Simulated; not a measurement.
# F6I2Sn4, r2SCAN: a self-consistent calculation at fixed positions

Program: an electronic-structure code (development build), plane waves with its own PAW datasets. The cell is strained, with displaced atoms. It was generated, and needn't be a real material. It carries a charge of +2 e.

## Input

Lengths are in Å, energies in eV and positions fractional. Keys for the starting density, mixing and convergence are left out.

```yaml
crystal:
  lattice:
    - [-0.033616, 4.392582, 0.072563]
    - [6.94521, -2.248211, -0.037814]
    - [0.00212, -0.155054, -9.430581]
  atoms:
    - { symbol: F, position: [0.207381, 0.382869, 0.463179] }
    - { symbol: F, position: [0.763613, 0.564935, 0.964078] }
    - { symbol: F, position: [0.17559, 0.433437, 0.015732] }
    - { symbol: F, position: [0.887371, 0.616772, 0.565547] }
    - { symbol: I, position: [0.053008, 0.02203, 0.737697] }
    - { symbol: I, position: [0.001145, 0.971885, 0.272054] }
    - { symbol: F, position: [0.237834, 0.563815, 0.718713] }
    - { symbol: F, position: [0.690859, 0.413586, 0.235422] }
    - { symbol: Sn, position: [0.300603, 0.717582, 0.560037] }
    - { symbol: Sn, position: [0.603092, 0.269148, 0.066205] }
    - { symbol: Sn, position: [0.374723, 0.726619, 0.925884] }
    - { symbol: Sn, position: [0.664385, 0.242856, 0.437374] }
kpoints:
  mp_grid: { grid: [4, 3, 2], shift: [0.0, 0.5, 0.5] }
magnetization:
  spin_polarized: false
scf:
  occupations: { method: cold, width: 0.1092 }
  lower_state_search: "off"
hamiltonian:
  pseudopotentials: { kind: paw }
  xc: r2scan
total_charge: 2
basis:
  ecutwfc: 500
```

## Result

- Free energy: -44080.5506 eV per cell, -3673.3792 eV per atom (its zero depends on the PAW datasets)
- Energy extrapolated to zero smearing: -44080.5494 eV per cell
- Valence electrons: 130
- k-points at the start of the run: 12
- Spin: not polarised

Electrons near each atom are the smooth valence density's integral over a sphere (radii in Å: F 0.96, I 1.40, Sn 1.40). The spheres may overlap, only waves up to 11 Å⁻¹ are summed, and the values aren't ionic charges.

| Atom | Electrons |
|---|---|
| F 1 | 6.66 |
| F 2 | 6.68 |
| F 3 | 6.68 |
| F 4 | 6.87 |
| I 5 | 14.88 |
| I 6 | 14.91 |
| F 7 | 6.80 |
| F 8 | 6.77 |
| Sn 9 | 12.89 |
| Sn 10 | 12.09 |
| Sn 11 | 11.79 |
| Sn 12 | 11.79 |

Long-wave Fourier components of the smooth valence density, as the integral over the cell of the density times exp(-iG·r), in electrons:

| h k l | d, Å | Re | Im |
|---|---|---|---|
| 0 0 1 | 9.427 | -4.15 | 2.41 |
| 0 1 0 | 6.928 | -9.50 | -0.67 |
| 0 1 1 | 5.583 | -29.1 | -3.96 |
| 0 1 -1 | 5.582 | 16.9 | 2.03 |
| 0 0 2 | 4.713 | 12.5 | -1.35 |
| 1 -1 0 | 4.204 | -3.87 | -6.07 |
| 1 0 0 | 4.167 | 9.13 | -7.90 |
| 0 1 2 | 3.897 | -31.8 | 4.50 |
| 0 1 -2 | 3.897 | -34.5 | -7.24 |
| 1 -1 -1 | 3.885 | 19.2 | 1.13 |
| 1 0 -1 | 3.856 | -33.4 | 0.51 |
| 1 -1 1 | 3.795 | -12.2 | -4.09 |
| 1 0 1 | 3.768 | 11.1 | 8.83 |
| 0 2 0 | 3.464 | 3.02 | -2.87 |

This state isn't known to be the ground state.
